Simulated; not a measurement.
# BiKS2, r2SCAN: a self-consistent calculation at fixed positions

Program: an electronic-structure code (development build), plane waves with its own PAW datasets. The cell matches entry 1559617 of the Crystallography Open Database, at 0.976 times its volume per atom.

## Input

Lengths are in Å, energies in eV and positions fractional. Keys for the starting density, mixing and convergence are left out.

```yaml
crystal:
  lattice:
    - [2.047937, 3.547125, 0.0]
    - [-2.047937, 3.547125, 0.0]
    - [0.0, -2.36475, 7.304748]
  atoms:
    - { symbol: Bi, position: [0.0, 0.0, 0.0] }
    - { symbol: K, position: [0.5, 0.5, 0.5] }
    - { symbol: S, position: [0.73773, 0.73773, 0.21319] }
    - { symbol: S, position: [0.26227, 0.26227, 0.78681] }
kpoints:
  mp_grid: { grid: [5, 5, 3], shift: [0.0, 0.0, 0.5] }
magnetization:
  spin_polarized: false
scf:
  occupations: { method: methfessel_paxton, width: 0.0229 }
  lower_state_search: "off"
hamiltonian:
  pseudopotentials: { kind: paw }
  xc: r2scan
basis:
  ecutwfc: 500
```

## Result

- Free energy: -15768.8750 eV per cell, -3942.2187 eV per atom (its zero depends on the PAW datasets)
- Energy extrapolated to zero smearing: -15768.8750 eV per cell
- Valence electrons: 36
- k-points at the start of the run: 24
- Spin: not polarised

Electrons near each atom are the smooth valence density's integral over a sphere (radii in Å: Bi 1.40, K 1.40, S 1.32). The spheres may overlap, only waves up to 11 Å⁻¹ are summed, and the values aren't ionic charges.

| Atom | Electrons |
|---|---|
| Bi 1 | 12.59 |
| K 2 | 7.86 |
| S 3 | 5.31 |
| S 4 | 5.31 |

Long-wave Fourier components of the smooth valence density, as the integral over the cell of the density times exp(-iG·r), in electrons:

| h k l | d, Å | Re | Im |
|---|---|---|---|
| 0 0 1 | 7.305 | 7.63 | 0.00 |
| 0 0 2 | 3.652 | 8.86 | 0.00 |
| 1 1 -1 | 3.502 | 2.79 | 0.00 |
| 0 1 0 | 3.502 | 2.79 | 0.00 |
| 1 0 0 | 3.502 | 2.79 | 0.00 |
| 0 1 -1 | 3.375 | 7.99 | 0.00 |
| 1 0 -1 | 3.375 | 7.99 | 0.00 |
| 1 1 0 | 3.375 | 7.99 | 0.00 |
| 1 1 -2 | 2.978 | 17.8 | 0.00 |
| 0 1 1 | 2.978 | 17.8 | 0.00 |
| 1 0 1 | 2.978 | 17.8 | 0.00 |
| 0 1 -2 | 2.757 | 0.82 | 0.00 |
| 1 0 -2 | 2.757 | 0.82 | 0.00 |
| 1 1 1 | 2.757 | 0.82 | 0.00 |

This state isn't known to be the ground state.
